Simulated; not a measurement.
# PbAuSe4Li2, r2SCAN with spin-orbit coupling: a self-consistent calculation at fixed positions

Program: an electronic-structure code (development build), plane waves with its own PAW datasets. The cell is a known structure type with other elements put in, at an estimated volume. It was generated, and needn't be a real material.

## Input

Lengths are in Å, energies in eV and positions fractional. Keys for the starting density, mixing and convergence are left out.

```yaml
crystal:
  lattice:
    - [-3.393471, 3.393471, 4.037525]
    - [3.393471, -3.393471, 4.037525]
    - [3.393471, 3.393471, -4.037525]
  atoms:
    - { symbol: Pb, position: [0.0, 0.0, 0.0] }
    - { symbol: Au, position: [0.5, 0.5, 0.0] }
    - { symbol: Se, position: [0.4654, 0.4654, 0.606] }
    - { symbol: Se, position: [0.5346, 0.1406, 0.0] }
    - { symbol: Se, position: [0.8594, 0.8594, 0.394] }
    - { symbol: Se, position: [0.1406, 0.5346, 0.0] }
    - { symbol: Li, position: [0.75, 0.25, 0.5] }
    - { symbol: Li, position: [0.25, 0.75, 0.5] }
kpoints:
  mp_grid: { grid: [4, 4, 4], shift: [0.5, 0.5, 0.5] }
magnetization:
  noncollinear: true
  spin_orbit: true
scf:
  occupations: { method: fermi_dirac }
hamiltonian:
  pseudopotentials: { kind: paw_fr }
  xc: r2scan
basis:
  ecutwfc: 500
```

## Result

- Free energy: -47338.0530 eV per cell, -5917.2566 eV per atom (its zero depends on the PAW datasets)
- Energy extrapolated to zero smearing: -47337.9374 eV per cell
- Valence electrons: 103
- k-points at the start of the run: 64 (the crystal's symmetry wasn't imposed)
- Spin: spinor wavefunctions, with every site's spin moment under 0.01 μB

Electrons near each atom are the smooth valence density's integral over a sphere (radii in Å: Pb 1.40, Au 1.40, Se 1.40, Li 1.40). The spheres may overlap, only waves up to 11 Å⁻¹ are summed, and the values aren't ionic charges.

| Atom | Electrons |
|---|---|
| Pb 1 | 11.80 |
| Au 2 | 18.33 |
| Se 3 | 15.16 |
| Se 4 | 15.16 |
| Se 5 | 15.16 |
| Se 6 | 15.16 |
| Li 7 | 2.79 |
| Li 8 | 2.79 |

Long-wave Fourier components of the smooth valence density, as its integral over the cell times exp(-iG·r), in electrons:

| h k l | d, Å | Re | Im |
|---|---|---|---|
| 0 1 -1 | 5.196 | -14.5 | 0.00 |
| 1 0 0 | 5.196 | -14.5 | 0.00 |
| 0 1 0 | 5.196 | -14.5 | 0.00 |
| 1 0 -1 | 5.196 | -14.5 | 0.00 |
| 0 0 1 | 4.799 | 27.1 | 0.00 |
| 1 -1 0 | 4.799 | 27.1 | 0.00 |
| 1 1 -1 | 4.037 | -3.72 | 0.00 |
| 1 -1 1 | 3.393 | -11.9 | 0.00 |
| 1 -1 -1 | 3.393 | -11.9 | 0.00 |
| 0 2 -1 | 3.090 | 21.2 | -35.4 |
| 1 1 0 | 3.090 | 21.2 | 35.4 |
| 1 1 -2 | 3.090 | 21.2 | 35.4 |
| 2 0 -1 | 3.090 | 21.2 | -35.4 |
| 0 1 1 | 2.841 | 1.64 | -20.9 |

This state isn't known to be the ground state.
